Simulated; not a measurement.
# Nb2S2Pd, PBE: a self-consistent calculation at fixed positions

Program: an electronic-structure code (development build), plane waves with its own PAW datasets. The cell is a known structure type with other elements put in, at an estimated volume. It was generated, and needn't be a real material.

## Input

Lengths are in Å, energies in eV and positions fractional. Keys for the starting density, mixing and convergence are left out.

```yaml
crystal:
  lattice:
    - [3.354831, 0.0, 0.0]
    - [-1.677415, 2.905372, 0.0]
    - [0.0, 0.0, 8.77141]
  atoms:
    - { symbol: Nb, position: [0.3333, 0.6667, 0.141] }
    - { symbol: Nb, position: [0.6667, 0.3333, 0.859] }
    - { symbol: S, position: [0.3333, 0.6667, 0.667] }
    - { symbol: S, position: [0.6667, 0.3333, 0.333] }
    - { symbol: Pd, position: [0.0, 0.0, 0.0] }
kpoints:
  mp_grid: { grid: [6, 6, 2], shift: [0.0, 0.0, 0.0] }
magnetization:
  spin_polarized: false
scf:
  occupations: { method: cold, width: 0.1525 }
  lower_state_search: "off"
hamiltonian:
  pseudopotentials: { kind: paw }
  xc: pbe
basis:
  ecutwfc: 420
```

## Result

- Free energy: -17878.5731 eV per cell, -3575.7146 eV per atom (its zero depends on the PAW datasets)
- Energy extrapolated to zero smearing: -17878.5675 eV per cell
- Valence electrons: 56
- k-points at the start of the run: 26
- Spin: not polarised

Electrons near each atom are the smooth valence density's integral over a sphere (radii in Å: Nb 1.40, S 1.32, Pd 1.40). The spheres may overlap, only waves up to 11 Å⁻¹ are summed, and the values aren't ionic charges.

| Atom | Electrons |
|---|---|
| Nb 1 | 12.02 |
| Nb 2 | 12.02 |
| S 3 | 5.29 |
| S 4 | 5.29 |
| Pd 5 | 18.87 |

Long-wave Fourier components of the smooth valence density, as its integral over the cell times exp(-iG·r), in electrons:

| h k l | d, Å | Re | Im |
|---|---|---|---|
| 0 0 1 | 8.771 | 26.5 | 0.00 |
| 0 0 2 | 4.386 | 6.67 | 0.00 |
| 0 0 3 | 2.924 | 4.67 | 0.00 |
| 1 0 0 | 2.905 | 2.29 | 0.00 |
| 0 1 0 | 2.905 | 2.29 | 0.00 |
| 1 -1 0 | 2.905 | 2.28 | 0.00 |
| 1 0 1 | 2.758 | 3.14 | 0.00 |
| 1 0 -1 | 2.758 | 12.8 | 0.00 |
| 0 1 1 | 2.758 | 12.8 | 0.00 |
| 0 1 -1 | 2.758 | 3.14 | 0.00 |
| 1 -1 1 | 2.758 | 12.8 | 0.00 |
| 1 -1 -1 | 2.758 | 3.14 | 0.00 |
| 0 1 2 | 2.422 | 22.4 | 0.00 |
| 0 1 -2 | 2.422 | 0.19 | 0.00 |

This state isn't known to be the ground state.
